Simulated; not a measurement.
# Li2La2Ti2O8, a composed functional: a self-consistent calculation at fixed positions

Program: an electronic-structure code (development build), plane waves with its own PAW datasets. The cell is disordered. It was generated, and needn't be a real material.

## Input

Lengths are in Å, energies in eV and positions fractional. Keys for the starting density, mixing and convergence are left out.

```yaml
crystal:
  lattice:
    - [5.90965, -0.086985, 0.069947]
    - [0.544847, 4.920407, -0.927089]
    - [1.155885, 0.030106, 5.967935]
  atoms:
    - { symbol: Li, position: [0.44866, 0.154387, 0.778762] }
    - { symbol: Li, position: [0.947528, 0.941877, 0.093451] }
    - { symbol: La, position: [0.503806, 0.235605, 0.263253] }
    - { symbol: La, position: [0.733383, 0.58193, 0.80525] }
    - { symbol: Ti, position: [0.316007, 0.80203, 0.49392] }
    - { symbol: Ti, position: [0.957721, 0.475804, 0.214794] }
    - { symbol: O, position: [0.355915, 0.862505, 0.039808] }
    - { symbol: O, position: [0.120868, 0.462887, 0.499029] }
    - { symbol: O, position: [0.084606, 0.309707, 0.856843] }
    - { symbol: O, position: [0.32475, 0.551339, 0.060067] }
    - { symbol: O, position: [0.6205, 0.696221, 0.225911] }
    - { symbol: O, position: [0.985126, 0.882953, 0.395396] }
    - { symbol: O, position: [0.753014, 0.078763, 0.874655] }
    - { symbol: O, position: [0.122485, 0.99021, 0.808611] }
kpoints:
  mp_grid: { grid: [3, 4, 3], shift: [0.5, 0.0, 0.0] }
magnetization:
  spin_polarized: false
scf:
  occupations: { method: fermi_dirac, width: 0.0143 }
  lower_state_search: "off"
hamiltonian:
  pseudopotentials: { kind: paw }
  xc: { exchange: rpw86, correlation: vwn5 }
basis:
  ecutwfc: 420
```

## Result

- Free energy: -22898.7407 eV per cell, -1635.6243 eV per atom (its zero depends on the PAW datasets)
- Energy extrapolated to zero smearing: -22898.7354 eV per cell
- Valence electrons: 100
- k-points at the start of the run: 19
- Spin: not polarised

Electrons near each atom are the smooth valence density's integral over a sphere (radii in Å: Li 1.40, La 1.40, Ti 1.40, O 0.95). The spheres may overlap, only waves up to 11 Å⁻¹ are summed, and the values aren't ionic charges.

| Atom | Electrons |
|---|---|
| Li 1 | 3.15 |
| Li 2 | 3.59 |
| La 3 | 8.43 |
| La 4 | 8.25 |
| Ti 5 | 11.00 |
| Ti 6 | 10.96 |
| O 7 | 5.60 |
| O 8 | 5.65 |
| O 9 | 5.62 |
| O 10 | 5.63 |
| O 11 | 5.73 |
| O 12 | 5.57 |
| O 13 | 5.67 |
| O 14 | 5.62 |

Long-wave Fourier components of the smooth valence density, as the integral over the cell of the density times exp(-iG·r), in electrons:

| h k l | d, Å | Re | Im |
|---|---|---|---|
| 0 0 1 | 5.859 | 7.43 | -8.62 |
| 1 0 0 | 5.742 | 5.49 | -8.30 |
| 0 1 0 | 4.935 | -4.85 | 8.99 |
| 1 0 1 | 4.642 | -2.72 | 11.8 |
| 0 1 -1 | 4.157 | -6.36 | -16.9 |
| 1 1 0 | 4.003 | -0.34 | -7.69 |
| 1 0 -1 | 3.714 | -3.32 | 3.97 |
| 1 -1 0 | 3.528 | -9.04 | 2.12 |
| 0 1 1 | 3.481 | 6.81 | 3.25 |
| 1 -1 1 | 3.448 | 3.28 | 11.0 |
| 1 1 1 | 3.318 | 3.94 | 0.33 |
| 1 1 -1 | 3.292 | -6.11 | -6.67 |
| 0 0 2 | 2.929 | -2.97 | 9.37 |
| 1 0 2 | 2.878 | -6.60 | -12.0 |

This state isn't known to be the ground state.
